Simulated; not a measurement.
# Cu10Y2, a composed functional: a self-consistent calculation at fixed positions

Program: an electronic-structure code (development build), plane waves with its own PAW datasets. The cell is a slab in vacuum. It was generated, and needn't be a real material.

## Input

Lengths are in Å, energies in eV and positions fractional. Keys for the starting density, mixing and convergence are left out.

```yaml
crystal:
  lattice:
    - [4.882323, 0.0, 0.0]
    - [0.01984, -4.010479, 0.0]
    - [0.0, 0.0, 24.14973422]
  atoms:
    - { symbol: Cu, position: [0.087222, 0.499501, 0.46716895] }
    - { symbol: Cu, position: [0.584702, 0.495748, 0.64414184] }
    - { symbol: Cu, position: [0.323449, 0.492204, 0.38254674] }
    - { symbol: Cu, position: [0.827195, 0.507995, 0.55615283] }
    - { symbol: Cu, position: [0.829742, 0.509117, 0.38093454] }
    - { symbol: Cu, position: [0.341156, 0.481935, 0.55805186] }
    - { symbol: Cu, position: [0.091448, 0.988575, 0.40988893] }
    - { symbol: Cu, position: [0.591438, 0.997844, 0.58445831] }
    - { symbol: Cu, position: [0.598626, 0.020591, 0.35197075] }
    - { symbol: Cu, position: [0.083192, 0.999092, 0.52959927] }
    - { symbol: "Y", position: [0.58415, 0.002174, 0.46828876] }
    - { symbol: "Y", position: [0.063433, 0.002331, 0.64802925] }
kpoints:
  mp_grid: { grid: [4, 5, 1], shift: [0.0, 0.0, 0.0] }
magnetization:
  spin_polarized: false
scf:
  occupations: { method: gaussian, width: 0.0352 }
  lower_state_search: "off"
hamiltonian:
  pseudopotentials: { kind: paw }
  xc: { exchange: pbe, correlation: vwn5 }
efield:
  axis: 3
  dipole_correction: true
basis:
  ecutwfc: 420
```

## Result

- Free energy: -74358.7153 eV per cell, -6196.5596 eV per atom (its zero depends on the PAW datasets)
- Energy extrapolated to zero smearing: -74358.7101 eV per cell
- Valence electrons: 212
- k-points at the start of the run: 11
- Spin: not polarised

Electrons near each atom are the smooth valence density's integral over a sphere (radii in Å: Cu 1.40, Y 1.40). The spheres may overlap, only waves up to 11 Å⁻¹ are summed, and the values aren't ionic charges.

| Atom | Electrons |
|---|---|
| Cu 1 | 18.92 |
| Cu 2 | 18.59 |
| Cu 3 | 18.77 |
| Cu 4 | 18.95 |
| Cu 5 | 18.76 |
| Cu 6 | 18.93 |
| Cu 7 | 18.85 |
| Cu 8 | 18.95 |
| Cu 9 | 18.49 |
| Cu 10 | 18.92 |
| Y 11 | 8.96 |
| Y 12 | 8.80 |

Long-wave Fourier components of the smooth valence density, as its integral over the cell times exp(-iG·r), in electrons:

| h k l | d, Å | Re | Im |
|---|---|---|---|
| 0 0 1 | 24.150 | -173 | -7.01 |
| 0 0 2 | 12.075 | 79.6 | 7.76 |
| 0 0 3 | 8.050 | 12.1 | 1.69 |
| 0 0 4 | 6.037 | -57.3 | -19.9 |
| 1 0 0 | 4.882 | 0.34 | 2.63 |
| 0 0 5 | 4.830 | 48.9 | 39.1 |
| 1 0 1 | 4.785 | -13.8 | -6.56 |
| 1 0 -1 | 4.785 | -2.08 | 12.7 |
| 1 0 2 | 4.526 | 36.2 | 3.62 |
| 1 0 -2 | 4.526 | 12.4 | -34.2 |
| 1 0 3 | 4.175 | -51.8 | -1.51 |
| 1 0 -3 | 4.175 | -19.1 | 48.3 |
| 0 0 6 | 4.025 | -14.7 | -48.5 |
| 0 1 0 | 4.011 | -18.8 | -2.19 |

This state isn't known to be the ground state.
